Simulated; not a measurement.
# C, r2SCAN: a self-consistent calculation at fixed positions

Program: an electronic-structure code (development build), plane waves with its own PAW datasets. The system is an isolated atom, molecule or cluster in a periodic box.

## Input

Lengths are in Å, energies in eV and positions fractional. Keys for the starting density, mixing and convergence are left out.

```yaml
crystal:
  lattice:
    - [9.854126, 0.0, 0.0]
    - [0.0, 9.230724, 0.0]
    - [0.0, 0.0, 9.50826]
  atoms:
    - { symbol: C, position: [0.588066, 0.820973, 0.370138] }
kpoints:
  mp_grid: { grid: [1, 1, 1], shift: [0.0, 0.0, 0.0] }
magnetization:
  spin_polarized: false
scf:
  occupations: { method: fermi_dirac }
  lower_state_search: "off"
hamiltonian:
  pseudopotentials: { kind: paw }
  xc: r2scan
basis:
  ecutwfc: 500
```

## Result

- Free energy: -242.2297 eV per cell, -242.2297 eV per atom (its zero depends on the PAW datasets)
- Energy extrapolated to zero smearing: -242.0388 eV per cell
- Valence electrons: 4
- k-points at the start of the run: 1
- Spin: not polarised

Electrons near each atom are the smooth valence density's integral over a sphere (radii in Å: C 1.06). The spheres may overlap, only waves up to 11 Å⁻¹ are summed, and the values aren't ionic charges.

| Atom | Electrons |
|---|---|
| C 1 | 2.85 |

Long-wave Fourier components of the smooth valence density, as its integral over the cell times exp(-iG·r), in electrons:

| h k l | d, Å | Re | Im |
|---|---|---|---|
| 1 0 0 | 9.854 | -3.18 | 1.97 |
| 0 0 1 | 9.508 | -2.55 | -2.71 |
| 0 1 0 | 9.231 | 1.60 | 3.34 |
| 1 0 1 | 6.842 | 3.37 | 0.91 |
| 1 0 -1 | 6.842 | 0.70 | -3.42 |
| 1 1 0 | 6.737 | -2.92 | -1.88 |
| 1 -1 0 | 6.737 | 0.37 | 3.45 |
| 0 1 1 | 6.623 | 1.25 | -3.22 |
| 0 1 -1 | 6.623 | -3.29 | -1.05 |
| 1 1 1 | 5.497 | 0.59 | 3.19 |
| 1 1 -1 | 5.497 | 3.15 | -0.78 |
| 1 -1 1 | 5.497 | 2.11 | -2.46 |
| 1 -1 -1 | 5.497 | -2.59 | -1.96 |
| 2 0 0 | 4.927 | 1.38 | -2.76 |

This state isn't known to be the ground state.
